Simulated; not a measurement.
# Cu2S2Ge2, LDA: a self-consistent calculation at fixed positions

Program: an electronic-structure code (development build), plane waves with its own PAW datasets. The cell is a known structure type with other elements put in, at an estimated volume. It was generated, and needn't be a real material.

## Input

Lengths are in Å, energies in eV and positions fractional. Keys for the starting density, mixing and convergence are left out.

```yaml
crystal:
  lattice:
    - [3.50195169, 0.0, 0.0]
    - [0.0, 3.50195169, 0.0]
    - [0.0, 0.0, 7.74466392]
  atoms:
    - { symbol: Cu, position: [0.0, 0.5, 0.276], spin: 1, spin_axis: [0.92648, 0.02118, -0.37574] }
    - { symbol: Cu, position: [0.5, 0.0, 0.724], spin: 1, spin_axis: [-0.35561, -0.80156, -0.48068] }
    - { symbol: S, position: [0.0, 0.5, 0.622] }
    - { symbol: S, position: [0.5, 0.0, 0.378] }
    - { symbol: Ge, position: [0.0, 0.0, 0.0] }
    - { symbol: Ge, position: [0.5, 0.5, 0.0] }
kpoints:
  mp_grid: { grid: [5, 5, 3], shift: [0.0, 0.0, 0.0] }
magnetization:
  noncollinear: true
  spin_orbit: false
scf:
  occupations: { method: fermi_dirac }
hamiltonian:
  pseudopotentials: { kind: paw }
  xc: lda
basis:
  ecutwfc: 420
```

## Result

- Free energy: -23279.8602 eV per cell, -3879.9767 eV per atom (its zero depends on the PAW datasets)
- Energy extrapolated to zero smearing: -23279.7953 eV per cell
- Valence electrons: 78
- k-points at the start of the run: 12
- Spin: spinor wavefunctions, with every site's spin moment under 0.01 μB

Electrons near each atom are the smooth valence density's integral over a sphere (radii in Å: Cu 1.40, S 1.32, Ge 1.40). The spheres may overlap, only waves up to 11 Å⁻¹ are summed, and the values aren't ionic charges.

| Atom | Electrons |
|---|---|
| Cu 1 | 18.39 |
| Cu 2 | 18.39 |
| S 3 | 5.09 |
| S 4 | 5.09 |
| Ge 5 | 13.13 |
| Ge 6 | 13.13 |

Long-wave Fourier components of the smooth valence density, as its integral over the cell times exp(-iG·r), in electrons:

| h k l | d, Å | Re | Im |
|---|---|---|---|
| 0 0 1 | 7.745 | 12.5 | 0.00 |
| 0 0 2 | 3.872 | -8.15 | 0.00 |
| 0 1 1 | 3.191 | 0.00 | 25.5 |
| 0 1 -1 | 3.191 | 0.00 | -25.5 |
| 1 0 1 | 3.191 | 0.00 | -25.5 |
| 1 0 -1 | 3.191 | 0.00 | 25.5 |
| 0 1 2 | 2.597 | 0.00 | -4.80 |
| 0 1 -2 | 2.597 | 0.00 | 4.80 |
| 1 0 2 | 2.597 | 0.00 | 4.80 |
| 1 0 -2 | 2.597 | 0.00 | -4.80 |
| 0 0 3 | 2.582 | 32.9 | 0.00 |
| 1 1 0 | 2.476 | -12.6 | 0.00 |
| 1 -1 0 | 2.476 | -12.6 | 0.00 |
| 1 1 1 | 2.359 | 22.7 | 0.00 |

This state isn't known to be the ground state.
